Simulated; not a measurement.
# NaDySe2, r2SCAN with spin-orbit coupling: a self-consistent calculation at fixed positions

Program: an electronic-structure code (development build), plane waves with its own PAW datasets. The cell is a known structure type with other elements put in, at an estimated volume. It was generated, and needn't be a real material.

## Input

Lengths are in Å, energies in eV and positions fractional. Keys for the starting density, mixing and convergence are left out.

```yaml
crystal:
  lattice:
    - [2.03467, 3.524149, 0.0]
    - [-2.03467, 3.524149, 0.0]
    - [0.0, -2.34943, 6.945402]
  atoms:
    - { symbol: Na, position: [0.0, 0.0, 0.0] }
    - { symbol: Dy, position: [0.5, 0.5, 0.5], spin: 5, spin_axis: [-0.09576, -0.77334, -0.62671] }
    - { symbol: Se, position: [0.24238, 0.24238, 0.72714] }
    - { symbol: Se, position: [0.75762, 0.75762, 0.27286] }
kpoints:
  mp_grid: { grid: [5, 5, 3], shift: [0.5, 0.5, 0.0] }
magnetization:
  noncollinear: true
  spin_orbit: true
scf:
  occupations: { method: gaussian, width: 0.2019 }
hamiltonian:
  pseudopotentials: { kind: paw_fr }
  xc: r2scan
basis:
  ecutwfc: 500
```

## Result

- Free energy: -23043.8443 eV per cell, -5760.9611 eV per atom (its zero depends on the PAW datasets)
- Energy extrapolated to zero smearing: -23043.8440 eV per cell
- Valence electrons: 61
- k-points at the start of the run: 38
- Spin: spinor wavefunctions
- Total spin moment of the cell: about (-0.5, -3.8, -3.1) μB

Electrons near each atom are the smooth valence density's integral over a sphere (radii in Å: Na 1.40, Dy 1.40, Se 1.40). The spheres may overlap, only waves up to 11 Å⁻¹ are summed, and the values aren't ionic charges. The spin moments are the program's own, under a smooth weight round each atom that overlaps its neighbours', so an atom can show some of a neighbour's spin and they needn't add up to the total.

| Atom | Electrons | Spin moment (x, y, z), μB |
|---|---|---|
| Na 1 | 8.24 | 0.00, 0.00, 0.00 |
| Dy 2 | 17.68 | -0.45, -3.66, -2.97 |
| Se 3 | 15.18 | 0.00, -0.01, -0.01 |
| Se 4 | 15.18 | 0.00, -0.01, -0.01 |

Long-wave Fourier components of the smooth valence density, as its integral over the cell times exp(-iG·r), in electrons:

| h k l | d, Å | Re | Im |
|---|---|---|---|
| 0 0 1 | 6.945 | -13.8 | 0.00 |
| 0 1 0 | 3.475 | -5.54 | 0.00 |
| 1 0 0 | 3.475 | -5.54 | 0.00 |
| 1 1 -1 | 3.475 | -5.54 | 0.00 |
| 0 0 2 | 3.473 | -2.21 | 0.00 |
| 0 1 -1 | 3.338 | -3.01 | 0.00 |
| 1 0 -1 | 3.338 | -3.01 | 0.00 |
| 1 1 0 | 3.338 | -2.98 | 0.00 |
| 0 1 1 | 2.919 | 40.0 | 0.00 |
| 1 0 1 | 2.919 | 40.0 | 0.00 |
| 1 1 -2 | 2.919 | 39.9 | 0.00 |
| 0 1 -2 | 2.691 | -0.31 | 0.00 |
| 1 0 -2 | 2.691 | -0.31 | 0.00 |
| 1 1 1 | 2.691 | -0.34 | 0.00 |

This state isn't known to be the ground state. An open f shell has many self-consistent states, and a run often ends in a higher one.
